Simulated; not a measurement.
# Br3PbS, PBE: a self-consistent calculation at fixed positions

Program: an electronic-structure code (development build), plane waves with its own PAW datasets. The cell is a slab in vacuum. It was generated, and needn't be a real material.

## Input

Lengths are in Å, energies in eV and positions fractional. Keys for the starting density, mixing and convergence are left out.

```yaml
crystal:
  lattice:
    - [5.652859, 0.0, 0.0]
    - [0.007083, -5.529347, 0.0]
    - [0.0, 0.0, 18.461293]
  atoms:
    - { symbol: Br, position: [0.489264, 0.47616, 0.076295] }
    - { symbol: Br, position: [0.559817, 0.041118, 0.208919] }
    - { symbol: Br, position: [0.008808, 0.58831, 0.198265] }
    - { symbol: Pb, position: [0.548122, 0.527653, 0.239735] }
    - { symbol: S, position: [0.943926, 0.000134, 0.073272] }
kpoints:
  mp_grid: { grid: [3, 3, 1], shift: [0.0, 0.0, 0.0] }
magnetization:
  spin_polarized: false
scf:
  occupations: { method: fermi_dirac }
  lower_state_search: "off"
hamiltonian:
  pseudopotentials: { kind: paw }
  xc: pbe
basis:
  ecutwfc: 420
```

## Result

- Free energy: -21156.4338 eV per cell, -4231.2868 eV per atom (its zero depends on the PAW datasets)
- Energy extrapolated to zero smearing: -21156.2583 eV per cell
- Valence electrons: 41
- k-points at the start of the run: 5
- Spin: not polarised

Electrons near each atom are the smooth valence density's integral over a sphere (radii in Å: Br 1.40, Pb 1.40, S 1.32). The spheres may overlap, only waves up to 11 Å⁻¹ are summed, and the values aren't ionic charges.

| Atom | Electrons |
|---|---|
| Br 1 | 5.84 |
| Br 2 | 6.04 |
| Br 3 | 5.99 |
| Pb 4 | 11.86 |
| S 5 | 4.67 |

Long-wave Fourier components of the smooth valence density, as its integral over the cell times exp(-iG·r), in electrons:

| h k l | d, Å | Re | Im |
|---|---|---|---|
| 0 0 1 | 18.461 | 16.3 | -32.5 |
| 0 0 2 | 9.231 | -16.3 | -18.3 |
| 0 0 3 | 6.154 | -9.29 | 8.31 |
| 1 0 0 | 5.653 | -11.4 | 6.27 |
| 0 1 0 | 5.529 | -10.9 | 2.57 |
| 1 0 1 | 5.405 | 4.24 | 12.5 |
| 1 0 -1 | 5.405 | -6.56 | -9.03 |
| 0 1 1 | 5.297 | 1.39 | 10.3 |
| 0 1 -1 | 5.297 | -4.27 | -10.4 |
| 1 0 2 | 4.821 | 11.5 | -2.30 |
| 1 0 -2 | 4.821 | 7.46 | -5.20 |
| 0 1 2 | 4.743 | 9.52 | -0.99 |
| 0 1 -2 | 4.743 | 8.48 | -5.29 |
| 0 0 4 | 4.615 | 11.0 | 2.91 |

This state isn't known to be the ground state.
